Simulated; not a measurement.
# N8Cr2Re2, r2SCAN: a self-consistent calculation at fixed positions

Program: an electronic-structure code (development build), plane waves with its own PAW datasets. The cell is a known structure type with other elements put in, at an estimated volume. It was generated, and needn't be a real material.

## Input

Lengths are in Å, energies in eV and positions fractional. Keys for the starting density, mixing and convergence are left out.

```yaml
crystal:
  lattice:
    - [4.68801, 2.856997, 0.0]
    - [4.68801, -2.856997, 0.0]
    - [0.160635, 0.0, -4.622988]
  atoms:
    - { symbol: "N", position: [0.1249, 0.1249, 0.218] }
    - { symbol: "N", position: [0.8751, 0.8751, 0.782] }
    - { symbol: Cr, position: [0.253, 0.253, 0.495] }
    - { symbol: Cr, position: [0.747, 0.747, 0.505] }
    - { symbol: "N", position: [0.3786, 0.918, 0.7067] }
    - { symbol: "N", position: [0.082, 0.6214, 0.2933] }
    - { symbol: "N", position: [0.6214, 0.082, 0.2933] }
    - { symbol: "N", position: [0.918, 0.3786, 0.7067] }
    - { symbol: "N", position: [0.4104, 0.4104, 0.755] }
    - { symbol: "N", position: [0.5896, 0.5896, 0.245] }
    - { symbol: Re, position: [0.7737, 0.2263, 0.0] }
    - { symbol: Re, position: [0.2263, 0.7737, 0.0] }
kpoints:
  mp_grid: { grid: [4, 4, 4], shift: [0.0, 0.0, 0.5] }
magnetization:
  spin_polarized: false
scf:
  occupations: { method: fermi_dirac }
  lower_state_search: "off"
hamiltonian:
  pseudopotentials: { kind: paw }
  xc: r2scan
basis:
  ecutwfc: 500
```

## Result

- Free energy: -31601.0696 eV per cell, -2633.4225 eV per atom (its zero depends on the PAW datasets)
- Energy extrapolated to zero smearing: -31600.9630 eV per cell
- Valence electrons: 98
- k-points at the start of the run: 20
- Spin: not polarised

Electrons near each atom are the smooth valence density's integral over a sphere (radii in Å: N 1.02, Cr 1.40, Re 1.40). The spheres may overlap, only waves up to 11 Å⁻¹ are summed, and the values aren't ionic charges.

| Atom | Electrons |
|---|---|
| N 1 | 4.98 |
| N 2 | 4.98 |
| Cr 3 | 14.90 |
| Cr 4 | 14.90 |
| N 5 | 4.95 |
| N 6 | 4.95 |
| N 7 | 4.95 |
| N 8 | 4.95 |
| N 9 | 4.80 |
| N 10 | 4.80 |
| Re 11 | 14.42 |
| Re 12 | 14.42 |

Long-wave Fourier components of the smooth valence density, as its integral over the cell times exp(-iG·r), in electrons:

| h k l | d, Å | Re | Im |
|---|---|---|---|
| 0 1 0 | 4.878 | 3.08 | 0.00 |
| 1 0 0 | 4.878 | 3.08 | 0.00 |
| 1 1 0 | 4.685 | -1.62 | 0.00 |
| 0 0 1 | 4.623 | -3.04 | 0.00 |
| 0 1 1 | 3.386 | 3.31 | 0.00 |
| 1 0 1 | 3.386 | 3.31 | 0.00 |
| 1 1 1 | 3.349 | 38.5 | 0.00 |
| 0 1 -1 | 3.326 | 3.94 | 0.00 |
| 1 0 -1 | 3.326 | 3.94 | 0.00 |
| 1 1 -1 | 3.235 | 38.1 | 0.00 |
| 1 -1 0 | 2.857 | 3.64 | 0.00 |
| 1 2 0 | 2.741 | -1.93 | 0.00 |
| 2 1 0 | 2.741 | -1.93 | 0.00 |
| 0 2 0 | 2.439 | -22.4 | 0.00 |

This state isn't known to be the ground state.
